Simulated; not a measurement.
# Cm2O4, PBE +U: a self-consistent calculation at fixed positions

Program: an electronic-structure code (development build), plane waves with its own PAW datasets. The cell is a known structure type with other elements put in, at an estimated volume. It was generated, and needn't be a real material.

## Input

Lengths are in Å, energies in eV and positions fractional. Keys for the starting density, mixing and convergence are left out.

```yaml
crystal:
  lattice:
    - [2.67521613, 2.67521613, 0.0]
    - [-2.67521613, 2.67521613, 0.0]
    - [0.0, 0.0, 5.35043226]
  atoms:
    - { symbol: Cm, position: [0.0, 0.0, 0.0], spin: 6.0 }
    - { symbol: Cm, position: [0.5, 0.5, 0.5], spin: 6.0 }
    - { symbol: O, position: [0.5, 0.0, 0.25] }
    - { symbol: O, position: [0.0, 0.5, 0.75] }
    - { symbol: O, position: [0.5, 0.0, 0.75] }
    - { symbol: O, position: [0.0, 0.5, 0.25] }
kpoints:
  mp_grid: { grid: [5, 5, 4], shift: [0.5, 0.5, 0.0] }
magnetization:
  spin_polarized: true
scf:
  occupations: { method: fermi_dirac, width: 0.0125 }
hamiltonian:
  pseudopotentials: { kind: paw }
  xc: pbe
  hubbard:
    projectors: all-electron-ortho-atomic
    sites: [{ species: Cm, l: f, u_eff: 3.21 }]
basis:
  ecutwfc: 420
```

## Result

- Free energy: -34663.1492 eV per cell, -5777.1915 eV per atom (its zero depends on the PAW datasets)
- Energy extrapolated to zero smearing: -34663.1476 eV per cell
- Valence electrons: 60
- k-points at the start of the run: 18
- Spin: collinear
- Total spin moment of the cell: about 12.0 μB

Electrons near each atom are the smooth valence density's integral over a sphere (radii in Å: Cm 1.40, O 0.95). The spheres may overlap, only waves up to 11 Å⁻¹ are summed, and the values aren't ionic charges. The spin moments are the program's own, from other spheres that don't overlap.

| Atom | Electrons | Spin moment, μB |
|---|---|---|
| Cm 1 | 15.53 | 6.00 |
| Cm 2 | 15.53 | 6.00 |
| O 3 | 5.70 | -0.26 |
| O 4 | 5.70 | -0.26 |
| O 5 | 5.70 | -0.26 |
| O 6 | 5.70 | -0.26 |

Long-wave Fourier components of the smooth valence density, as its integral over the cell times exp(-iG·r), in electrons:

| h k l | d, Å | Re | Im |
|---|---|---|---|
| 0 1 1 | 3.089 | 19.7 | 0.00 |
| 0 1 -1 | 3.089 | 19.7 | 0.00 |
| 1 0 1 | 3.089 | 19.7 | 0.00 |
| 1 0 -1 | 3.089 | 19.7 | 0.00 |
| 0 0 2 | 2.675 | 0.13 | 0.00 |
| 1 1 0 | 2.675 | 0.13 | 0.00 |
| 1 -1 0 | 2.675 | 0.13 | 0.00 |
| 0 2 0 | 1.892 | 20.9 | 0.00 |
| 1 1 2 | 1.892 | 20.8 | 0.00 |
| 1 1 -2 | 1.892 | 20.8 | 0.00 |
| 1 -1 2 | 1.892 | 20.8 | 0.00 |
| 1 -1 -2 | 1.892 | 20.8 | 0.00 |
| 2 0 0 | 1.892 | 20.9 | 0.00 |
| 0 1 3 | 1.613 | 6.63 | 0.00 |

This state isn't known to be the ground state. An open f shell has many self-consistent states, and a run often ends in a higher one.
